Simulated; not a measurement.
# Cu3VSe4, r2SCAN: a self-consistent calculation at fixed positions

Program: an electronic-structure code (development build), plane waves with its own PAW datasets. The cell is strained, with displaced atoms. It was generated, and needn't be a real material.

## Input

Lengths are in Å, energies in eV and positions fractional. Keys for the starting density, mixing and convergence are left out.

```yaml
crystal:
  lattice:
    - [5.603104, 0.020817, 0.034862]
    - [0.020817, 5.525283, -0.095521]
    - [0.034862, -0.095521, 5.599819]
  atoms:
    - { symbol: Cu, position: [0.007758, 0.484654, 0.506796] }
    - { symbol: Cu, position: [0.499957, 0.995149, 0.513142] }
    - { symbol: Cu, position: [0.496042, 0.504768, 0.00511] }
    - { symbol: V, position: [0.492738, 0.521266, 0.518319] }
    - { symbol: Se, position: [0.274919, 0.261701, 0.250109] }
    - { symbol: Se, position: [0.268543, 0.744334, 0.728162] }
    - { symbol: Se, position: [0.744309, 0.748368, 0.240428] }
    - { symbol: Se, position: [0.742829, 0.240647, 0.738396] }
kpoints:
  mp_grid: { grid: [3, 3, 3], shift: [0.5, 0.0, 0.5] }
magnetization:
  spin_polarized: false
scf:
  occupations: { method: gaussian, width: 0.0135 }
  lower_state_search: "off"
hamiltonian:
  pseudopotentials: { kind: paw }
  xc: r2scan
basis:
  ecutwfc: 500
```

## Result

- Free energy: -44726.9325 eV per cell, -5590.8666 eV per atom (its zero depends on the PAW datasets)
- Energy extrapolated to zero smearing: -44726.9325 eV per cell
- Valence electrons: 134
- k-points at the start of the run: 14
- Spin: not polarised

Electrons near each atom are the smooth valence density's integral over a sphere (radii in Å: Cu 1.40, V 1.40, Se 1.40). The spheres may overlap, only waves up to 11 Å⁻¹ are summed, and the values aren't ionic charges.

| Atom | Electrons |
|---|---|
| Cu 1 | 18.64 |
| Cu 2 | 18.86 |
| Cu 3 | 18.77 |
| V 4 | 12.70 |
| Se 5 | 15.20 |
| Se 6 | 15.48 |
| Se 7 | 15.11 |
| Se 8 | 15.18 |

Long-wave Fourier components of the smooth valence density, as its integral over the cell times exp(-iG·r), in electrons:

| h k l | d, Å | Re | Im |
|---|---|---|---|
| 1 0 0 | 5.603 | -33.5 | -1.50 |
| 0 0 1 | 5.597 | -30.5 | 2.69 |
| 0 1 0 | 5.523 | -29.1 | 0.88 |
| 0 1 -1 | 4.001 | -6.47 | -1.20 |
| 1 0 1 | 3.985 | -6.14 | 1.55 |
| 1 1 0 | 3.949 | -6.10 | 0.37 |
| 1 0 -1 | 3.935 | -6.22 | 3.28 |
| 1 -1 0 | 3.918 | -6.23 | 6.84 |
| 0 1 1 | 3.865 | -6.51 | 1.56 |
| 1 -1 1 | 3.261 | 36.6 | -50.5 |
| 1 1 -1 | 3.251 | 31.4 | -41.9 |
| 1 1 1 | 3.203 | 35.1 | 45.2 |
| 1 -1 -1 | 3.161 | 41.8 | 42.4 |
| 2 0 0 | 2.801 | 9.40 | 3.99 |

This state isn't known to be the ground state.
